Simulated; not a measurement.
# O2NaTl, a composed functional: a self-consistent calculation at fixed positions

Program: an electronic-structure code (development build), plane waves with its own PAW datasets. The cell is strained, with displaced atoms. It was generated, and needn't be a real material.

## Input

Lengths are in Å, energies in eV and positions fractional. Keys for the starting density, mixing and convergence are left out.

```yaml
crystal:
  lattice:
    - [1.639897, 2.766049, -0.143619]
    - [-1.812567, 2.86574, -0.070602]
    - [-0.062323, -2.080321, 5.632794]
  atoms:
    - { symbol: O, position: [0.288922, 0.230724, 0.754631] }
    - { symbol: O, position: [0.766869, 0.762303, 0.255213] }
    - { symbol: Na, position: [0.4843, 0.48539, 0.493862] }
    - { symbol: Tl, position: [0.003755, 0.98864, 0.007982] }
kpoints:
  mp_grid: { grid: [6, 6, 3], shift: [0.5, 0.5, 0.0] }
magnetization:
  spin_polarized: false
scf:
  occupations: { method: fermi_dirac }
  lower_state_search: "off"
hamiltonian:
  pseudopotentials: { kind: paw }
  xc: { exchange: { b88: 0.51, rpw86: 0.49 }, correlation: lda }
basis:
  ecutwfc: 420
```

## Result

- Free energy: -14262.1474 eV per cell, -3565.5369 eV per atom (its zero depends on the PAW datasets)
- Energy extrapolated to zero smearing: -14262.1472 eV per cell
- Valence electrons: 34
- k-points at the start of the run: 54
- Spin: not polarised

Electrons near each atom are the smooth valence density's integral over a sphere (radii in Å: O 0.95, Na 1.40, Tl 1.40). The spheres may overlap, only waves up to 11 Å⁻¹ are summed, and the values aren't ionic charges.

| Atom | Electrons |
|---|---|
| O 1 | 5.58 |
| O 2 | 5.60 |
| Na 3 | 8.49 |
| Tl 4 | 11.25 |

Long-wave Fourier components of the smooth valence density, as the integral over the cell of the density times exp(-iG·r), in electrons:

| h k l | d, Å | Re | Im |
|---|---|---|---|
| 0 0 1 | 5.545 | 2.35 | -0.82 |
| 0 1 0 | 2.972 | 1.10 | -0.10 |
| 0 1 -1 | 2.840 | 4.26 | 0.67 |
| 1 1 -1 | 2.802 | -0.28 | -0.36 |
| 1 0 0 | 2.781 | -0.65 | -0.69 |
| 0 0 2 | 2.773 | 4.19 | 0.39 |
| 1 0 -1 | 2.769 | 4.29 | 1.78 |
| 1 1 0 | 2.599 | 4.01 | 2.70 |
| 0 1 1 | 2.443 | 19.1 | 0.83 |
| 1 1 -2 | 2.413 | 18.8 | 0.78 |
| 1 0 1 | 2.275 | 17.7 | -1.04 |
| 1 0 -2 | 2.256 | -0.50 | 0.17 |
| 0 1 -2 | 2.237 | -1.74 | 0.67 |
| 1 1 1 | 2.069 | -0.98 | -1.29 |

This state isn't known to be the ground state.
